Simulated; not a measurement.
# YSc, PBE: a self-consistent calculation at fixed positions

Program: an electronic-structure code (development build), plane waves with its own PAW datasets. The system is an isolated atom, molecule or cluster in a periodic box.

## Input

Lengths are in Å, energies in eV and positions fractional. Keys for the starting density, mixing and convergence are left out.

```yaml
crystal:
  lattice:
    - [11.435015, 0.0, 0.0]
    - [0.0, 16.337384, 0.0]
    - [0.0, 0.0, 12.185387]
  atoms:
    - { symbol: "Y", position: [0.494180387, 0.34972877, 0.532664793], spin: 1.76 }
    - { symbol: Sc, position: [0.505819613, 0.65027123, 0.467335207], spin: 1.76 }
kpoints:
  mp_grid: { grid: [1, 1, 1], shift: [0.0, 0.0, 0.0] }
magnetization:
  spin_polarized: true
scf:
  occupations: { method: fermi_dirac }
  lower_state_search: "off"
hamiltonian:
  pseudopotentials: { kind: paw }
  xc: pbe
basis:
  ecutwfc: 420
```

## Result

- Free energy: -5976.4875 eV per cell, -2988.2437 eV per atom (its zero depends on the PAW datasets)
- Valence electrons: 22
- Spin: collinear
- Total spin moment of the cell: about 2.0 μB

Electrons near each atom are the smooth valence density's integral over a sphere (radii in Å: Y 1.40, Sc 1.40). The spheres may overlap, only waves up to 11 Å⁻¹ are summed, and the values aren't ionic charges. The spin moments are the program's own, from other spheres that don't overlap.

| Atom | Electrons | Spin moment, μB |
|---|---|---|
| Y 1 | 8.67 | 0.70 |
| Sc 2 | 9.25 | 1.14 |

Long-wave Fourier components of the smooth valence density, as its integral over the cell times exp(-iG·r), in electrons:

| h k l | d, Å | Re | Im |
|---|---|---|---|
| 0 1 0 | 16.337 | -12.5 | 0.15 |
| 0 0 1 | 12.185 | -20.3 | -0.05 |
| 1 0 0 | 11.435 | -20.5 | 0.01 |
| 0 1 1 | 9.768 | 14.9 | -0.20 |
| 0 1 -1 | 9.768 | 8.25 | -0.28 |
| 1 1 0 | 9.368 | 11.1 | -0.27 |
| 1 -1 0 | 9.368 | 12.3 | 0.25 |
| 1 0 1 | 8.338 | 19.2 | 0.06 |
| 1 0 -1 | 8.338 | 18.9 | -0.09 |
| 0 2 0 | 8.169 | -5.98 | -0.39 |
| 1 1 1 | 7.427 | -13.5 | 0.31 |
| 1 1 -1 | 7.427 | -7.15 | 0.41 |
| 1 -1 1 | 7.427 | -8.41 | -0.38 |
| 1 -1 -1 | 7.427 | -14.5 | -0.27 |

This state isn't known to be the ground state.
